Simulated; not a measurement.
# Eu4Au4In2, PBE: a self-consistent calculation at fixed positions

Program: an electronic-structure code (development build), plane waves with its own PAW datasets. The cell is a known structure type with other elements put in, then strained and with its atoms displaced. It was generated, and needn't be a real material.

## Input

Lengths are in Å, energies in eV and positions fractional. Keys for the starting density, mixing and convergence are left out.

```yaml
crystal:
  lattice:
    - [-0.150422, 6.277626, 0.179877]
    - [5.676759, -3.269507, -0.090893]
    - [2.099963, -0.289504, -8.448822]
  atoms:
    - { symbol: Eu, position: [0.453906, 0.694586, 0.68053] }
    - { symbol: Eu, position: [0.815183, 0.323716, 0.848379] }
    - { symbol: Eu, position: [0.492927, 0.254688, 0.379076] }
    - { symbol: Eu, position: [0.195891, 0.642419, 0.142658] }
    - { symbol: Au, position: [0.246456, 0.278758, 0.00117] }
    - { symbol: Au, position: [0.961521, 0.712161, 0.521203] }
    - { symbol: Au, position: [0.744495, 0.73439, 0.013228] }
    - { symbol: Au, position: [0.982383, 0.25572, 0.484004] }
    - { symbol: In, position: [0.128203, 0.976726, 0.756672] }
    - { symbol: In, position: [0.829736, 0.975417, 0.255719] }
kpoints:
  mp_grid: { grid: [4, 4, 2], shift: [0.0, 0.5, 0.0] }
magnetization:
  spin_polarized: false
scf:
  occupations: { method: fermi_dirac }
  lower_state_search: "off"
hamiltonian:
  pseudopotentials: { kind: paw }
  xc: pbe
basis:
  ecutwfc: 420
```

## Result

- Free energy: -98837.8775 eV per cell, -9883.7877 eV per atom (its zero depends on the PAW datasets)
- Energy extrapolated to zero smearing: -98836.0354 eV per cell
- Valence electrons: 170
- k-points at the start of the run: 16
- Spin: not polarised

Electrons near each atom are the smooth valence density's integral over a sphere (radii in Å: Eu 1.40, Au 1.40, In 1.40). The spheres may overlap, only waves up to 11 Å⁻¹ are summed, and the values aren't ionic charges.

| Atom | Electrons |
|---|---|
| Eu 1 | 14.65 |
| Eu 2 | 14.67 |
| Eu 3 | 14.63 |
| Eu 4 | 14.66 |
| Au 5 | 17.79 |
| Au 6 | 17.80 |
| Au 7 | 17.78 |
| Au 8 | 17.78 |
| In 9 | 11.43 |
| In 10 | 11.44 |

Long-wave Fourier components of the smooth valence density, as its integral over the cell times exp(-iG·r), in electrons:

| h k l | d, Å | Re | Im |
|---|---|---|---|
| 0 0 1 | 8.438 | 1.14 | 2.88 |
| 1 -1 0 | 5.505 | 17.8 | 5.73 |
| 0 1 0 | 5.434 | -7.60 | 0.57 |
| 1 0 0 | 5.354 | 27.5 | 2.46 |
| 0 1 1 | 5.167 | -11.7 | 2.14 |
| 1 -1 -1 | 5.021 | 13.8 | 10.5 |
| 1 0 1 | 4.669 | -9.11 | -3.68 |
| 1 0 -1 | 4.385 | -10.7 | -5.83 |
| 1 -1 1 | 4.286 | 19.3 | 5.14 |
| 0 0 2 | 4.219 | 24.9 | 0.39 |
| 0 1 -1 | 4.139 | -1.31 | 6.43 |
| 0 1 2 | 3.803 | 26.8 | -2.21 |
| 1 -1 -2 | 3.666 | 2.44 | -4.25 |
| 1 0 2 | 3.431 | 0.32 | 1.74 |

This state isn't known to be the ground state.
